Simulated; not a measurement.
# As2Li2O6Te2Zn2, LDA: a self-consistent calculation at fixed positions

Program: an electronic-structure code (development build), plane waves with its own PAW datasets. The cell is a stack of two films. It was generated, and needn't be a real material.

## Input

Lengths are in Å, energies in eV and positions fractional. Keys for the starting density, mixing and convergence are left out.

```yaml
crystal:
  lattice:
    - [4.681402, -0.01535, 0.07373]
    - [2.353995, -4.077036, 0.055403]
    - [0.19449, -0.056465, 11.685511]
  atoms:
    - { symbol: As, position: [0.308101, 0.055362, 0.064821] }
    - { symbol: As, position: [0.636965, 0.384326, 0.043421] }
    - { symbol: Li, position: [0.986576, 0.728723, 0.234941] }
    - { symbol: Li, position: [0.627126, 0.384928, 0.313359] }
    - { symbol: O, position: [0.291441, 0.740178, 0.392913] }
    - { symbol: O, position: [0.046488, 0.397018, 0.39266] }
    - { symbol: O, position: [0.659243, 0.993803, 0.402571] }
    - { symbol: O, position: [0.375857, 0.351828, 0.146907] }
    - { symbol: O, position: [0.628306, 0.686309, 0.146511] }
    - { symbol: O, position: [0.992157, 0.078866, 0.151358] }
    - { symbol: Te, position: [0.094253, 0.971865, 0.600018] }
    - { symbol: Te, position: [0.435588, 0.312999, 0.864359] }
    - { symbol: Zn, position: [0.748366, 0.633809, 0.537477] }
    - { symbol: Zn, position: [0.088155, 0.976267, 0.795473] }
kpoints:
  mp_grid: { grid: [5, 5, 2], shift: [0.5, 0.0, 0.0] }
magnetization:
  spin_polarized: false
scf:
  occupations: { method: fermi_dirac }
  lower_state_search: "off"
hamiltonian:
  pseudopotentials: { kind: paw }
  xc: lda
basis:
  ecutwfc: 420
```

## Result

- Free energy: -33417.4772 eV per cell, -2386.9627 eV per atom (its zero depends on the PAW datasets)
- Energy extrapolated to zero smearing: -33417.3329 eV per cell
- Valence electrons: 128
- k-points at the start of the run: 26
- Spin: not polarised

Electrons near each atom are the smooth valence density's integral over a sphere (radii in Å: As 1.40, Li 1.40, O 0.95, Te 1.40, Zn 1.40). The spheres may overlap, only waves up to 11 Å⁻¹ are summed, and the values aren't ionic charges.

| Atom | Electrons |
|---|---|
| As 1 | 15.24 |
| As 2 | 15.17 |
| Li 3 | 3.21 |
| Li 4 | 3.25 |
| O 5 | 5.27 |
| O 6 | 5.28 |
| O 7 | 5.27 |
| O 8 | 5.77 |
| O 9 | 5.70 |
| O 10 | 5.76 |
| Te 11 | 14.12 |
| Te 12 | 14.25 |
| Zn 13 | 11.15 |
| Zn 14 | 11.40 |

Long-wave Fourier components of the smooth valence density, as its integral over the cell times exp(-iG·r), in electrons:

| h k l | d, Å | Re | Im |
|---|---|---|---|
| 0 0 1 | 11.681 | 12.4 | -5.69 |
| 0 0 2 | 5.840 | 18.4 | -13.3 |
| 0 1 0 | 4.069 | 10.6 | -10.7 |
| 1 1 0 | 4.068 | 17.1 | -12.3 |
| 1 0 0 | 4.046 | -5.26 | -8.58 |
| 0 0 3 | 3.893 | -15.4 | -18.1 |
| 1 1 1 | 3.881 | 3.70 | 15.9 |
| 0 1 1 | 3.854 | -1.21 | -16.9 |
| 1 0 1 | 3.851 | -15.8 | 0.36 |
| 0 1 -1 | 3.832 | -2.86 | -38.3 |
| 1 1 -1 | 3.803 | 10.5 | -6.32 |
| 1 0 -1 | 3.796 | -31.7 | -17.7 |
| 1 1 2 | 3.390 | -32.1 | -16.7 |
| 1 0 2 | 3.363 | -8.57 | 3.70 |

This state isn't known to be the ground state.
